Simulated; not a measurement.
# Sr2CrClO2, LDA with spin-orbit coupling: a self-consistent calculation at fixed positions

Program: an electronic-structure code (development build), plane waves with its own PAW datasets. The cell is a known structure type with other elements put in, at an estimated volume. It was generated, and needn't be a real material.

## Input

Lengths are in Å, energies in eV and positions fractional. Keys for the starting density, mixing and convergence are left out.

```yaml
crystal:
  lattice:
    - [1.96862382, 3.40975257, 0.0]
    - [-1.96862382, 3.40975257, 0.0]
    - [-1.96862382, 1.13658121, 9.29989818]
  atoms:
    - { symbol: Sr, position: [0.7467, 0.5066, 0.2401] }
    - { symbol: Sr, position: [0.2533, 0.4934, 0.7599] }
    - { symbol: Cr, position: [0.5, 0.0, 0.5], spin: 3, spin_axis: [-0.20563, 0.11872, 0.9714] }
    - { symbol: Cl, position: [0.0, 0.0, 0.0] }
    - { symbol: O, position: [0.436, 0.128, 0.308] }
    - { symbol: O, position: [0.564, 0.872, 0.692] }
kpoints:
  mp_grid: { grid: [5, 5, 2], shift: [0.0, 0.0, 0.5] }
magnetization:
  noncollinear: true
  spin_orbit: true
scf:
  occupations: { method: fermi_dirac }
hamiltonian:
  pseudopotentials: { kind: paw_fr }
  xc: lda
basis:
  ecutwfc: 420
```

## Result

- Free energy: -12374.6947 eV per cell, -2062.4491 eV per atom (its zero depends on the PAW datasets)
- Energy extrapolated to zero smearing: -12374.6255 eV per cell
- Valence electrons: 53
- k-points at the start of the run: 25
- Spin: spinor wavefunctions
- Total spin moment of the cell: about (-0.7, 0.4, 3.3) μB

Electrons near each atom are the smooth valence density's integral over a sphere (radii in Å: Sr 1.40, Cr 1.40, Cl 1.28, O 0.95). The spheres may overlap, only waves up to 11 Å⁻¹ are summed, and the values aren't ionic charges. The spin moments are the program's own, under a smooth weight round each atom that overlaps its neighbours', so an atom can show some of a neighbour's spin and they needn't add up to the total.

| Atom | Electrons | Spin moment (x, y, z), μB |
|---|---|---|
| Sr 1 | 8.17 | 0.00, 0.00, 0.02 |
| Sr 2 | 8.17 | 0.00, 0.00, 0.02 |
| Cr 3 | 14.03 | -0.56, 0.32, 2.63 |
| Cl 4 | 6.19 | 0.00, 0.00, 0.00 |
| O 5 | 5.74 | -0.05, 0.03, 0.23 |
| O 6 | 5.74 | -0.05, 0.03, 0.23 |

Long-wave Fourier components of the smooth valence density, as its integral over the cell times exp(-iG·r), in electrons:

| h k l | d, Å | Re | Im |
|---|---|---|---|
| 0 0 1 | 9.300 | -9.88 | 0.00 |
| 0 0 2 | 4.650 | -4.81 | 0.00 |
| 0 1 1 | 3.385 | -15.1 | 0.00 |
| 1 0 0 | 3.385 | -15.1 | 0.00 |
| 1 1 0 | 3.385 | -15.1 | 0.00 |
| 0 1 0 | 3.312 | 10.1 | 0.00 |
| 1 0 -1 | 3.312 | 10.1 | 0.00 |
| 1 1 1 | 3.312 | 10.1 | 0.00 |
| 0 0 3 | 3.100 | 0.47 | 0.00 |
| 0 1 2 | 3.063 | 22.2 | 0.00 |
| 1 0 1 | 3.063 | 22.2 | 0.00 |
| 1 1 -1 | 3.063 | 22.2 | 0.00 |
| 0 1 -1 | 2.909 | -2.85 | 0.00 |
| 1 0 -2 | 2.909 | -2.85 | 0.00 |

This state isn't known to be the ground state.
